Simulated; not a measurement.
# Mn4C4O12, PBE +U: a self-consistent calculation at fixed positions

Program: an electronic-structure code (development build), plane waves with its own PAW datasets. The cell is a known structure type with other elements put in, at an estimated volume. It was generated, and needn't be a real material.

## Input

Lengths are in Å, energies in eV and positions fractional. Keys for the starting density, mixing and convergence are left out.

```yaml
crystal:
  lattice:
    - [4.6048915, 7.97589769, 0.0]
    - [-2.30244575, 3.98794884, 0.0]
    - [0.0, -2.6586329, 4.974564]
  atoms:
    - { symbol: Mn, position: [0.0, 0.0, 0.0] }
    - { symbol: Mn, position: [0.5, 0.0, 0.0] }
    - { symbol: Mn, position: [0.25, 0.5, 0.5] }
    - { symbol: Mn, position: [0.75, 0.5, 0.5] }
    - { symbol: C, position: [0.125, 0.25, 0.75] }
    - { symbol: C, position: [0.625, 0.25, 0.75] }
    - { symbol: C, position: [0.375, 0.75, 0.25] }
    - { symbol: C, position: [0.875, 0.75, 0.25] }
    - { symbol: O, position: [0.264, 0.972, 0.75] }
    - { symbol: O, position: [0.764, 0.972, 0.75] }
    - { symbol: O, position: [0.125, 0.528, 0.75] }
    - { symbol: O, position: [0.625, 0.528, 0.75] }
    - { symbol: O, position: [0.486, 0.25, 0.75] }
    - { symbol: O, position: [0.986, 0.25, 0.75] }
    - { symbol: O, position: [0.236, 0.028, 0.25] }
    - { symbol: O, position: [0.736, 0.028, 0.25] }
    - { symbol: O, position: [0.375, 0.472, 0.25] }
    - { symbol: O, position: [0.875, 0.472, 0.25] }
    - { symbol: O, position: [0.014, 0.75, 0.25] }
    - { symbol: O, position: [0.514, 0.75, 0.25] }
kpoints:
  mp_grid: { grid: [3, 5, 4], shift: [0.0, 0.0, 0.0] }
magnetization:
  spin_polarized: true
scf:
  occupations: { method: fermi_dirac, width: 0.036 }
hamiltonian:
  pseudopotentials: { kind: paw }
  xc: pbe
  hubbard:
    projectors: all-electron-ortho-atomic
    sites: [{ species: Mn, l: d, u_eff: 5.32 }]
basis:
  ecutwfc: 420
```

## Result

- Free energy: -23402.1930 eV per cell, -1170.1096 eV per atom (its zero depends on the PAW datasets)
- Energy extrapolated to zero smearing: -23402.1930 eV per cell
- Valence electrons: 148
- k-points at the start of the run: 31 (the crystal's symmetry wasn't imposed)
- Spin: collinear
- Total spin moment of the cell: about 0.0 μB

Electrons near each atom are the smooth valence density's integral over a sphere (radii in Å: Mn 1.40, C 1.06, O 0.95). The spheres may overlap, only waves up to 11 Å⁻¹ are summed, and the values aren't ionic charges. The spin moments are the program's own, from other spheres that don't overlap.

| Atom | Electrons | Spin moment, μB |
|---|---|---|
| Mn 1 | 14.44 | 4.16 |
| Mn 2 | 14.44 | 4.16 |
| Mn 3 | 14.44 | -4.16 |
| Mn 4 | 14.44 | -4.16 |
| C 5 | 6.05 | 0.00 |
| C 6 | 6.05 | 0.00 |
| C 7 | 6.05 | 0.00 |
| C 8 | 6.05 | 0.00 |
| O 9 | 6.05 | 0.00 |
| O 10 | 6.05 | 0.00 |
| O 11 | 6.05 | 0.00 |
| O 12 | 6.05 | 0.00 |
| O 13 | 6.05 | 0.00 |
| O 14 | 6.05 | 0.00 |
| O 15 | 6.05 | 0.00 |
| O 16 | 6.05 | 0.00 |
| O 17 | 6.05 | 0.00 |
| O 18 | 6.05 | 0.00 |
| O 19 | 6.05 | 0.00 |
| O 20 | 6.05 | 0.00 |

Long-wave Fourier components of the smooth valence density, as its integral over the cell times exp(-iG·r), in electrons:

| h k l | d, Å | Re | Im |
|---|---|---|---|
| 2 0 -1 | 3.517 | 22.8 | 0.00 |
| 0 1 -1 | 3.517 | 22.8 | 0.00 |
| 2 1 0 | 3.517 | 22.8 | 0.00 |
| 2 0 1 | 2.724 | 57.0 | 0.00 |
| 0 1 1 | 2.724 | 57.0 | 0.00 |
| 2 1 -2 | 2.724 | 57.0 | 0.00 |
| 0 0 2 | 2.487 | -16.7 | 0.00 |
| 2 -1 0 | 2.302 | 21.5 | 0.00 |
| 4 1 -1 | 2.302 | 21.5 | 0.00 |
| 2 2 -1 | 2.302 | 21.5 | 0.00 |
| 2 -1 1 | 2.090 | -30.0 | 0.00 |
| 2 -1 -1 | 2.090 | 30.0 | 0.00 |
| 4 1 -2 | 2.090 | -30.0 | 0.00 |
| 2 2 -2 | 2.090 | 30.0 | 0.00 |

This state isn't known to be the ground state.
